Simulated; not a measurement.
# Cs2S6Y2Zn2, a composed functional: a self-consistent calculation at fixed positions

Program: an electronic-structure code (development build), plane waves with its own PAW datasets. The cell is disordered. It was generated, and needn't be a real material.

## Input

Lengths are in Å, energies in eV and positions fractional. Keys for the starting density, mixing and convergence are left out.

```yaml
crystal:
  lattice:
    - [8.029739, -0.093582, -0.432754]
    - [-1.089732, 7.679805, -0.995306]
    - [0.52117, 1.421577, 5.260862]
  atoms:
    - { symbol: Cs, position: [0.908789, 0.841336, 0.517064] }
    - { symbol: Cs, position: [0.933097, 0.451444, 0.065692] }
    - { symbol: S, position: [0.293653, 0.307594, 0.553237] }
    - { symbol: S, position: [0.852502, 0.042552, 0.989488] }
    - { symbol: S, position: [0.34293, 0.458711, 0.070429] }
    - { symbol: S, position: [0.567243, 0.333053, 0.362714] }
    - { symbol: "Y", position: [0.478716, 0.77955, 0.267595] }
    - { symbol: "Y", position: [0.226162, 0.090475, 0.028424] }
    - { symbol: S, position: [0.308261, 0.00846, 0.537392] }
    - { symbol: S, position: [0.14862, 0.544871, 0.5295] }
    - { symbol: Zn, position: [0.794543, 0.22638, 0.609929] }
    - { symbol: Zn, position: [0.274285, 0.734133, 0.826546] }
kpoints:
  mp_grid: { grid: [3, 3, 4], shift: [0.5, 0.5, 0.5] }
magnetization:
  spin_polarized: false
scf:
  occupations: { method: fermi_dirac }
  lower_state_search: "off"
hamiltonian:
  pseudopotentials: { kind: paw }
  xc: { exchange: r2scan, correlation: pbesol }
basis:
  ecutwfc: 500
```

## Result

- Free energy: -31242.8627 eV per cell, -2603.5719 eV per atom (its zero depends on the PAW datasets)
- Energy extrapolated to zero smearing: -31242.7919 eV per cell
- Valence electrons: 100
- k-points at the start of the run: 18
- Spin: not polarised

Electrons near each atom are the smooth valence density's integral over a sphere (radii in Å: Cs 1.40, S 1.32, Y 1.40, Zn 1.40). The spheres may overlap, only waves up to 11 Å⁻¹ are summed, and the values aren't ionic charges.

| Atom | Electrons |
|---|---|
| Cs 1 | 6.73 |
| Cs 2 | 6.74 |
| S 3 | 5.31 |
| S 4 | 5.31 |
| S 5 | 5.32 |
| S 6 | 5.21 |
| Y 7 | 8.67 |
| Y 8 | 8.67 |
| S 9 | 5.44 |
| S 10 | 5.34 |
| Zn 11 | 11.00 |
| Zn 12 | 11.23 |

Long-wave Fourier components of the smooth valence density, as its integral over the cell times exp(-iG·r), in electrons:

| h k l | d, Å | Re | Im |
|---|---|---|---|
| 1 0 0 | 7.945 | 1.70 | -16.6 |
| 0 1 0 | 7.677 | 2.70 | -3.06 |
| 1 -1 0 | 5.987 | -12.6 | 7.10 |
| 0 0 1 | 5.426 | -4.01 | 2.84 |
| 1 1 0 | 5.149 | 14.8 | -2.42 |
| 0 1 1 | 4.722 | 0.69 | 8.15 |
| 1 0 1 | 4.608 | 5.51 | -0.06 |
| 1 0 -1 | 4.363 | -1.49 | -19.5 |
| 0 1 -1 | 4.188 | -0.70 | 1.80 |
| 1 -1 -1 | 4.134 | 3.91 | 14.4 |
| 1 1 1 | 3.987 | -6.54 | 2.37 |
| 2 0 0 | 3.972 | -19.6 | 20.8 |
| 1 -1 1 | 3.915 | 2.10 | -7.66 |
| 0 2 0 | 3.838 | -10.9 | 1.70 |

This state isn't known to be the ground state.
